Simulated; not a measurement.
# Sb2Te4Ni4, PBE: a self-consistent calculation at fixed positions

Program: an electronic-structure code (development build), plane waves with its own PAW datasets. The cell is strained, with displaced atoms. It was generated, and needn't be a real material.

## Input

Lengths are in Å, energies in eV and positions fractional. Keys for the starting density, mixing and convergence are left out.

```yaml
crystal:
  lattice:
    - [3.913664, 0.021485, 0.010542]
    - [-1.938225, 3.354798, 0.016876]
    - [0.042226, 0.102437, 15.46895]
  atoms:
    - { symbol: Sb, position: [0.296276, 0.633025, 0.250151] }
    - { symbol: Sb, position: [0.693526, 0.319492, 0.750794] }
    - { symbol: Te, position: [0.393928, 0.659199, 0.60005] }
    - { symbol: Te, position: [0.668771, 0.332008, 0.084112] }
    - { symbol: Te, position: [0.341816, 0.678363, 0.904953] }
    - { symbol: Te, position: [0.62448, 0.301273, 0.389338] }
    - { symbol: Ni, position: [0.999976, 0.027444, 0.174707] }
    - { symbol: Ni, position: [0.983028, 0.962589, 0.656758] }
    - { symbol: Ni, position: [0.938218, 0.954068, 0.335169] }
    - { symbol: Ni, position: [0.016199, 0.997144, 0.830185] }
kpoints:
  mp_grid: { grid: [5, 5, 2], shift: [0.5, 0.5, 0.0] }
magnetization:
  spin_polarized: false
scf:
  occupations: { method: fermi_dirac }
  lower_state_search: "off"
hamiltonian:
  pseudopotentials: { kind: paw }
  xc: pbe
basis:
  ecutwfc: 420
```

## Result

- Free energy: -64248.5801 eV per cell, -6424.8580 eV per atom (its zero depends on the PAW datasets)
- Energy extrapolated to zero smearing: -64248.5067 eV per cell
- Valence electrons: 166
- k-points at the start of the run: 26
- Spin: not polarised

Electrons near each atom are the smooth valence density's integral over a sphere (radii in Å: Sb 1.40, Te 1.40, Ni 1.38). The spheres may overlap, only waves up to 11 Å⁻¹ are summed, and the values aren't ionic charges.

| Atom | Electrons |
|---|---|
| Sb 1 | 13.34 |
| Sb 2 | 13.25 |
| Te 3 | 14.34 |
| Te 4 | 14.07 |
| Te 5 | 14.17 |
| Te 6 | 14.32 |
| Ni 7 | 17.96 |
| Ni 8 | 18.19 |
| Ni 9 | 18.29 |
| Ni 10 | 18.04 |

Long-wave Fourier components of the smooth valence density, as its integral over the cell times exp(-iG·r), in electrons:

| h k l | d, Å | Re | Im |
|---|---|---|---|
| 0 0 1 | 15.468 | -0.38 | -0.65 |
| 0 0 2 | 7.734 | -41.6 | 1.31 |
| 0 0 3 | 5.156 | 7.11 | 4.67 |
| 0 0 4 | 3.867 | -42.5 | -6.04 |
| 1 0 0 | 3.399 | 24.1 | 6.61 |
| 1 -1 0 | 3.367 | 29.0 | 2.78 |
| 0 1 0 | 3.365 | 27.4 | 2.86 |
| 1 0 1 | 3.328 | 5.96 | -5.16 |
| 1 0 -1 | 3.312 | -2.19 | -3.00 |
| 0 1 1 | 3.297 | -9.19 | -3.54 |
| 1 -1 -1 | 3.291 | -6.82 | -0.69 |
| 1 -1 1 | 3.289 | -6.12 | -1.22 |
| 0 1 -1 | 3.279 | 4.27 | -5.53 |
| 1 0 2 | 3.125 | -28.7 | -3.02 |

This state isn't known to be the ground state.
